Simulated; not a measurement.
# Ga2MnNi, PBE: a self-consistent calculation at fixed positions

Program: an electronic-structure code (development build), plane waves with its own PAW datasets. The cell is a known structure type with other elements put in, at an estimated volume, with no exact symmetry. It was generated, and needn't be a real material.

## Input

Lengths are in Å, energies in eV and positions fractional. Keys for the starting density, mixing and convergence are left out.

```yaml
crystal:
  lattice:
    - [0.018485, 2.981095, 2.906391]
    - [2.980075, 0.122288, 2.802589]
    - [3.017849, 2.915067, 0.084514]
  atoms:
    - { symbol: Ga, position: [0.258579, 0.221379, 0.232794] }
    - { symbol: Ga, position: [0.761372, 0.725716, 0.774602] }
    - { symbol: Mn, position: [0.522868, 0.539662, 0.456672], spin: 3.37, spin_axis: [0.52468, 0.78075, 0.33932] }
    - { symbol: Ni, position: [0.966305, 0.98282, 0.016535], spin: 1.5, spin_axis: [-0.53211, -0.55914, 0.63579] }
kpoints:
  mp_grid: { grid: [5, 6, 6], shift: [0.0, 0.0, 0.0] }
magnetization:
  noncollinear: true
  spin_orbit: false
scf:
  occupations: { method: fermi_dirac }
hamiltonian:
  pseudopotentials: { kind: paw }
  xc: pbe
basis:
  ecutwfc: 420
```

## Result

The moments were held by a constraint that the input above leaves out: spin_locking {"lock_directions": true}.

- Free energy: -17304.5151 eV per cell, -4326.1288 eV per atom (its zero depends on the PAW datasets)
- Energy extrapolated to zero smearing: -17304.4649 eV per cell
- Valence electrons: 59
- k-points at the start of the run: 92
- Spin: spinor wavefunctions
- Total spin moment of the cell: about (1.2, 1.8, 0.8) μB

Electrons near each atom are the smooth valence density's integral over a sphere (radii in Å: Ga 1.40, Mn 1.40, Ni 1.38). The spheres may overlap, only waves up to 11 Å⁻¹ are summed, and the values aren't ionic charges. The spin moments are the program's own, under a smooth weight round each atom that overlaps its neighbours', so an atom can show some of a neighbour's spin and they needn't add up to the total.

| Atom | Electrons | Spin moment (x, y, z), μB |
|---|---|---|
| Ga 1 | 12.62 | 0.01, 0.02, 0.01 |
| Ga 2 | 12.59 | 0.01, 0.01, 0.01 |
| Mn 3 | 15.01 | 1.10, 1.64, 0.71 |
| Ni 4 | 18.02 | 0.01, 0.01, 0.00 |

Long-wave Fourier components of the smooth valence density, as its integral over the cell times exp(-iG·r), in electrons:

| h k l | d, Å | Re | Im |
|---|---|---|---|
| 1 1 1 | 3.429 | -0.05 | 4.25 |
| 1 0 0 | 3.402 | 3.15 | 4.66 |
| 0 0 1 | 3.292 | 6.04 | -4.56 |
| 0 1 0 | 3.236 | 3.73 | 4.32 |
| 0 1 1 | 2.989 | 6.28 | -2.29 |
| 1 0 1 | 2.882 | 5.86 | 4.31 |
| 1 1 0 | 2.808 | 4.35 | -1.56 |
| 1 1 2 | 2.095 | 32.3 | 3.19 |
| 2 1 1 | 2.081 | 31.5 | 2.69 |
| 1 -1 0 | 2.055 | 32.0 | -1.29 |
| 1 0 -1 | 2.054 | 31.2 | -0.33 |
| 1 2 1 | 2.039 | 30.6 | 4.00 |
| 0 1 -1 | 1.948 | 29.4 | 1.08 |
| 1 2 2 | 1.803 | 6.32 | 3.56 |
